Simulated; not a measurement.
# SrCo, a composed functional: a self-consistent calculation at fixed positions

Program: an electronic-structure code (development build), plane waves with its own PAW datasets. The cell is a known structure type with other elements put in, then strained and with its atoms displaced. It was generated, and needn't be a real material.

## Input

Lengths are in Å, energies in eV and positions fractional. Keys for the starting density, mixing and convergence are left out.

```yaml
crystal:
  lattice:
    - [3.533445, 0.033747, -0.056823]
    - [0.033747, 3.535639, 0.006212]
    - [-0.056823, 0.006212, 3.472005]
  atoms:
    - { symbol: Sr, position: [0.583101, 0.632851, 0.473698] }
    - { symbol: Co, position: [0.948054, 0.01799, 0.016322] }
kpoints:
  mp_grid: { grid: [3, 3, 3], shift: [0, 0, 0] }
magnetization:
  spin_polarized: false
scf:
  occupations: { method: fermi_dirac }
hamiltonian:
  pseudopotentials: { kind: paw }
  xc: { preset: r2scan0, exx: 0.083 }
basis:
  ecutwfc: 500
```

## Result

The hybrid ran on the mesh above. Its free energy and density were then corrected to a 5×5×5 mesh, by adding the change that an r2SCAN run showed between the two meshes.

- Free energy: -8682.5779 eV per cell, -4341.2889 eV per atom (its zero depends on the PAW datasets)
- Valence electrons: 27
- k-points at the start of the run: 14
- Spin: not polarised

Electrons near each atom are the smooth valence density's integral over a sphere (radii in Å: Sr 1.40, Co 1.39). The spheres may overlap, only waves up to 11 Å⁻¹ are summed, and the values aren't ionic charges.

| Atom | Electrons |
|---|---|
| Sr 1 | 8.33 |
| Co 2 | 16.47 |

Long-wave Fourier components of the smooth valence density, as its integral over the cell times exp(-iG·r), in electrons:

| h k l | d, Å | Re | Im |
|---|---|---|---|
| 0 1 0 | 3.535 | 9.87 | 2.56 |
| 1 0 0 | 3.532 | 8.16 | 7.15 |
| 0 0 1 | 3.471 | 8.15 | -2.28 |
| 1 1 0 | 2.523 | 12.0 | -1.10 |
| 1 0 -1 | 2.517 | 13.2 | 2.48 |
| 0 1 1 | 2.482 | 13.8 | -4.60 |
| 1 -1 0 | 2.475 | 13.7 | 5.92 |
| 0 1 -1 | 2.472 | 13.2 | -3.05 |
| 1 0 1 | 2.436 | 14.1 | 1.30 |
| 1 1 -1 | 2.061 | 9.17 | 5.64 |
| 1 -1 -1 | 2.040 | 5.95 | 4.70 |
| 1 1 1 | 2.021 | 8.73 | 3.34 |
| 1 -1 1 | 1.991 | 7.00 | 2.11 |
| 0 2 0 | 1.768 | 8.22 | -3.51 |

This state isn't known to be the ground state.
